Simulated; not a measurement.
# C5Cu3LuBa2, a composed functional: a self-consistent calculation at fixed positions

Program: an electronic-structure code (development build), plane waves with its own PAW datasets. The cell is a crystal's, with a point defect. It was generated, and needn't be a real material.

## Input

Lengths are in Å, energies in eV and positions fractional. Keys for the starting density, mixing and convergence are left out.

```yaml
crystal:
  lattice:
    - [3.914097, 0.024726, -0.001413]
    - [0.024726, 3.901122, -0.009667]
    - [-0.004358, -0.029809, 12.098082]
  atoms:
    - { symbol: C, position: [0.966642, 0.966099, 0.157177] }
    - { symbol: C, position: [0.025114, 0.024041, 0.849567] }
    - { symbol: Cu, position: [0.987591, 0.991705, 0.356812] }
    - { symbol: Cu, position: [0.971488, 0.990104, 0.635961] }
    - { symbol: Lu, position: [0.496227, 0.490447, 0.494342] }
    - { symbol: Ba, position: [0.501124, 0.514842, 0.201424] }
    - { symbol: Ba, position: [0.520124, 0.501476, 0.807549] }
    - { symbol: Cu, position: [0.01987, 0.928859, 0.981151] }
    - { symbol: C, position: [0.48222, 0.003013, 0.390029] }
    - { symbol: C, position: [0.021567, 0.512752, 0.621392] }
    - { symbol: C, position: [0.474081, 0.035305, 0.597141] }
kpoints:
  mp_grid: { grid: [5, 5, 2], shift: [0.5, 0.0, 0.5] }
magnetization:
  spin_polarized: false
scf:
  occupations: { method: gaussian, width: 0.299 }
  lower_state_search: "off"
hamiltonian:
  pseudopotentials: { kind: paw }
  xc: { exchange: r2scan, correlation: pbesol }
basis:
  ecutwfc: 500
```

## Result

- Free energy: -47864.1437 eV per cell, -4351.2858 eV per atom (its zero depends on the PAW datasets)
- Energy extrapolated to zero smearing: -47863.9892 eV per cell
- Valence electrons: 122
- k-points at the start of the run: 25
- Spin: not polarised

Electrons near each atom are the smooth valence density's integral over a sphere (radii in Å: C 1.06, Cu 1.40, Lu 1.40, Ba 1.40). The spheres may overlap, only waves up to 11 Å⁻¹ are summed, and the values aren't ionic charges.

| Atom | Electrons |
|---|---|
| C 1 | 3.43 |
| C 2 | 3.82 |
| Cu 3 | 18.77 |
| Cu 4 | 19.21 |
| Lu 5 | 23.23 |
| Ba 6 | 7.45 |
| Ba 7 | 7.47 |
| Cu 8 | 19.09 |
| C 9 | 3.68 |
| C 10 | 3.61 |
| C 11 | 3.60 |

Long-wave Fourier components of the smooth valence density, as its integral over the cell times exp(-iG·r), in electrons:

| h k l | d, Å | Re | Im |
|---|---|---|---|
| 0 0 1 | 12.098 | -28.1 | 2.97 |
| 0 0 2 | 6.049 | 20.9 | 2.85 |
| 0 0 3 | 4.033 | 12.9 | 9.01 |
| 1 0 0 | 3.914 | 20.8 | 1.25 |
| 0 1 0 | 3.901 | 25.6 | 7.80 |
| 1 0 -1 | 3.725 | 17.7 | -7.10 |
| 1 0 1 | 3.723 | 17.2 | 1.31 |
| 0 1 -1 | 3.718 | 10.3 | 7.82 |
| 0 1 1 | 3.707 | 11.3 | 6.98 |
| 1 0 -2 | 3.287 | -7.90 | -2.83 |
| 0 1 -2 | 3.286 | -4.01 | -0.02 |
| 1 0 2 | 3.285 | -3.64 | -4.41 |
| 0 1 2 | 3.271 | -5.05 | 8.67 |
| 0 0 4 | 3.025 | -5.44 | 5.92 |

This state isn't known to be the ground state.
